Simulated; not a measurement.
# NSr2Cl, r2SCAN: a self-consistent calculation at fixed positions

Program: an electronic-structure code (development build), plane waves with its own PAW datasets. The cell is a crystal's, with a point defect. It was generated, and needn't be a real material.

## Input

Lengths are in Å, energies in eV and positions fractional. Keys for the starting density, mixing and convergence are left out.

```yaml
crystal:
  lattice:
    - [1.93592, 3.295301, 6.9e-05]
    - [-1.915237, 3.28336, -0.024237]
    - [0.036647, -2.217882, 7.052923]
  atoms:
    - { symbol: "N", position: [0.475109, 0.588089, 0.4812] }
    - { symbol: Sr, position: [0.028151, 0.917044, 0.953075] }
    - { symbol: Cl, position: [0.270382, 0.356916, 0.726325] }
    - { symbol: Sr, position: [0.759471, 0.839692, 0.333819] }
kpoints:
  mp_grid: { grid: [6, 6, 3], shift: [0.5, 0.5, 0.0] }
magnetization:
  spin_polarized: false
scf:
  occupations: { method: fermi_dirac, width: 0.0122 }
  lower_state_search: "off"
hamiltonian:
  pseudopotentials: { kind: paw }
  xc: r2scan
basis:
  ecutwfc: 500
```

## Result

- Free energy: -8577.7752 eV per cell, -2144.4438 eV per atom (its zero depends on the PAW datasets)
- Energy extrapolated to zero smearing: -8577.7739 eV per cell
- Valence electrons: 32
- k-points at the start of the run: 54
- Spin: not polarised

Electrons near each atom are the smooth valence density's integral over a sphere (radii in Å: N 1.02, Sr 1.40, Cl 1.28). The spheres may overlap, only waves up to 11 Å⁻¹ are summed, and the values aren't ionic charges.

| Atom | Electrons |
|---|---|
| N 1 | 4.57 |
| Sr 2 | 8.34 |
| Cl 3 | 6.38 |
| Sr 4 | 8.27 |

Long-wave Fourier components of the smooth valence density, as the integral over the cell of the density times exp(-iG·r), in electrons:

| h k l | d, Å | Re | Im |
|---|---|---|---|
| 0 0 1 | 7.044 | -2.05 | 0.74 |
| 0 0 2 | 3.522 | 1.52 | 7.75 |
| 1 0 0 | 3.296 | 1.10 | -0.35 |
| 0 1 0 | 3.267 | 1.41 | 5.70 |
| 1 1 -1 | 3.254 | 4.46 | -0.58 |
| 0 1 -1 | 3.175 | 0.04 | 1.71 |
| 1 0 -1 | 3.172 | -0.11 | -3.46 |
| 1 1 0 | 3.134 | 1.37 | 5.96 |
| 1 0 1 | 2.828 | 14.3 | -0.93 |
| 1 1 -2 | 2.801 | 12.2 | -4.17 |
| 0 1 1 | 2.789 | 10.5 | -3.73 |
| 0 1 -2 | 2.627 | 6.03 | 0.06 |
| 1 0 -2 | 2.608 | 4.14 | -1.93 |
| 1 1 1 | 2.587 | 2.04 | 2.57 |

This state isn't known to be the ground state.
